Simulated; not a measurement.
# Sb4Ca2Be4, r2SCAN: a self-consistent calculation at fixed positions

Program: an electronic-structure code (development build), plane waves with its own PAW datasets. The cell is a known structure type with other elements put in, then strained and with its atoms displaced. It was generated, and needn't be a real material.

## Input

Lengths are in Å, energies in eV and positions fractional. Keys for the starting density, mixing and convergence are left out.

```yaml
crystal:
  lattice:
    - [4.420687, 0.00773, 0.007321]
    - [0.00773, 4.43051, 0.005277]
    - [0.018067, 0.013022, 10.948432]
  atoms:
    - { symbol: Sb, position: [0.265049, 0.26075, 0.363301] }
    - { symbol: Sb, position: [0.719699, 0.781929, 0.617775] }
    - { symbol: Ca, position: [0.287764, 0.2443, 0.745334] }
    - { symbol: Ca, position: [0.805444, 0.774633, 0.25781] }
    - { symbol: Be, position: [0.21364, 0.273309, 0.095277] }
    - { symbol: Be, position: [0.739957, 0.794511, 0.895951] }
    - { symbol: Sb, position: [0.739782, 0.27782, 0.99231] }
    - { symbol: Sb, position: [0.22833, 0.74124, 0.016584] }
    - { symbol: Be, position: [0.732374, 0.254259, 0.475419] }
    - { symbol: Be, position: [0.272667, 0.764788, 0.51339] }
kpoints:
  mp_grid: { grid: [4, 4, 2], shift: [0.5, 0.5, 0.5] }
magnetization:
  spin_polarized: false
scf:
  occupations: { method: fermi_dirac }
  lower_state_search: "off"
hamiltonian:
  pseudopotentials: { kind: paw }
  xc: r2scan
basis:
  ecutwfc: 500
```

## Result

- Free energy: -30012.4468 eV per cell, -3001.2447 eV per atom (its zero depends on the PAW datasets)
- Energy extrapolated to zero smearing: -30012.3741 eV per cell
- Valence electrons: 88
- k-points at the start of the run: 16
- Spin: not polarised

Electrons near each atom are the smooth valence density's integral over a sphere (radii in Å: Sb 1.40, Ca 1.40, Be 1.31). The spheres may overlap, only waves up to 11 Å⁻¹ are summed, and the values aren't ionic charges.

| Atom | Electrons |
|---|---|
| Sb 1 | 13.24 |
| Sb 2 | 13.27 |
| Ca 3 | 8.34 |
| Ca 4 | 8.37 |
| Be 5 | 2.09 |
| Be 6 | 1.86 |
| Sb 7 | 13.33 |
| Sb 8 | 13.34 |
| Be 9 | 1.63 |
| Be 10 | 1.67 |

Long-wave Fourier components of the smooth valence density, as its integral over the cell times exp(-iG·r), in electrons:

| h k l | d, Å | Re | Im |
|---|---|---|---|
| 0 0 1 | 10.948 | 7.24 | -2.03 |
| 0 0 2 | 5.474 | 11.7 | -0.91 |
| 0 1 0 | 4.431 | 0.53 | -0.15 |
| 1 0 0 | 4.421 | -1.75 | -0.27 |
| 0 1 1 | 4.110 | -5.44 | 0.59 |
| 1 0 1 | 4.104 | -1.80 | -5.91 |
| 0 1 -1 | 4.104 | -1.97 | -2.40 |
| 1 0 -1 | 4.094 | 8.51 | 4.20 |
| 0 0 3 | 3.650 | 34.5 | 0.78 |
| 0 1 2 | 3.448 | 17.4 | 0.00 |
| 1 0 2 | 3.445 | 13.6 | 3.31 |
| 0 1 -2 | 3.440 | -23.5 | 4.60 |
| 1 0 -2 | 3.434 | -13.8 | 1.99 |
| 1 1 0 | 3.135 | -10.9 | 6.29 |

This state isn't known to be the ground state.
